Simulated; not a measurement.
# Sb2Li5, r2SCAN: a self-consistent calculation at fixed positions

Program: an electronic-structure code (development build), plane waves with its own PAW datasets. The cell is a crystal's, with a point defect. It was generated, and needn't be a real material.

## Input

Lengths are in Å, energies in eV and positions fractional. Keys for the starting density, mixing and convergence are left out.

```yaml
crystal:
  lattice:
    - [4.578655, -2.0e-06, -7.4e-05]
    - [-2.289329, 3.96542, -0.000107]
    - [-0.000131, -0.000294, 8.093435]
  atoms:
    - { symbol: Sb, position: [0.410493, 0.715374, 0.20284] }
    - { symbol: Sb, position: [0.683997, 0.352034, 0.744976] }
    - { symbol: Li, position: [0.972023, 0.954649, 0.245924] }
    - { symbol: Li, position: [0.344263, 0.667923, 0.601154] }
    - { symbol: Li, position: [0.630049, 0.300699, 0.05165] }
    - { symbol: Li, position: [0.345632, 0.705223, 0.930678] }
    - { symbol: Li, position: [0.607572, 0.301771, 0.439459] }
kpoints:
  mp_grid: { grid: [5, 5, 3], shift: [0.0, 0.0, 0.5] }
magnetization:
  spin_polarized: false
scf:
  occupations: { method: fermi_dirac }
  lower_state_search: "off"
hamiltonian:
  pseudopotentials: { kind: paw }
  xc: r2scan
basis:
  ecutwfc: 500
```

## Result

- Free energy: -14026.5565 eV per cell, -2003.7938 eV per atom (its zero depends on the PAW datasets)
- Energy extrapolated to zero smearing: -14026.5260 eV per cell
- Valence electrons: 45
- k-points at the start of the run: 38
- Spin: not polarised

Electrons near each atom are the smooth valence density's integral over a sphere (radii in Å: Sb 1.40, Li 1.40). The spheres may overlap, only waves up to 11 Å⁻¹ are summed, and the values aren't ionic charges.

| Atom | Electrons |
|---|---|
| Sb 1 | 13.37 |
| Sb 2 | 13.17 |
| Li 3 | 2.92 |
| Li 4 | 2.57 |
| Li 5 | 2.86 |
| Li 6 | 2.99 |
| Li 7 | 2.67 |

Long-wave Fourier components of the smooth valence density, as its integral over the cell times exp(-iG·r), in electrons:

| h k l | d, Å | Re | Im |
|---|---|---|---|
| 0 0 1 | 8.093 | 4.06 | -1.22 |
| 0 0 2 | 4.047 | -17.1 | -7.28 |
| 0 1 0 | 3.965 | -9.80 | 2.44 |
| 1 -1 0 | 3.965 | -11.0 | 0.28 |
| 1 0 0 | 3.965 | -17.1 | 3.94 |
| 0 1 -1 | 3.561 | -15.2 | 9.74 |
| 1 0 -1 | 3.561 | 9.18 | -3.95 |
| 1 -1 1 | 3.561 | 13.3 | -1.04 |
| 0 1 1 | 3.561 | 15.0 | -2.76 |
| 1 -1 -1 | 3.561 | -16.4 | 7.29 |
| 1 0 1 | 3.561 | -13.8 | 0.29 |
| 0 1 -2 | 2.832 | -1.19 | -3.30 |
| 1 0 -2 | 2.832 | 6.87 | -7.82 |
| 1 -1 2 | 2.832 | 7.20 | 1.54 |

This state isn't known to be the ground state.
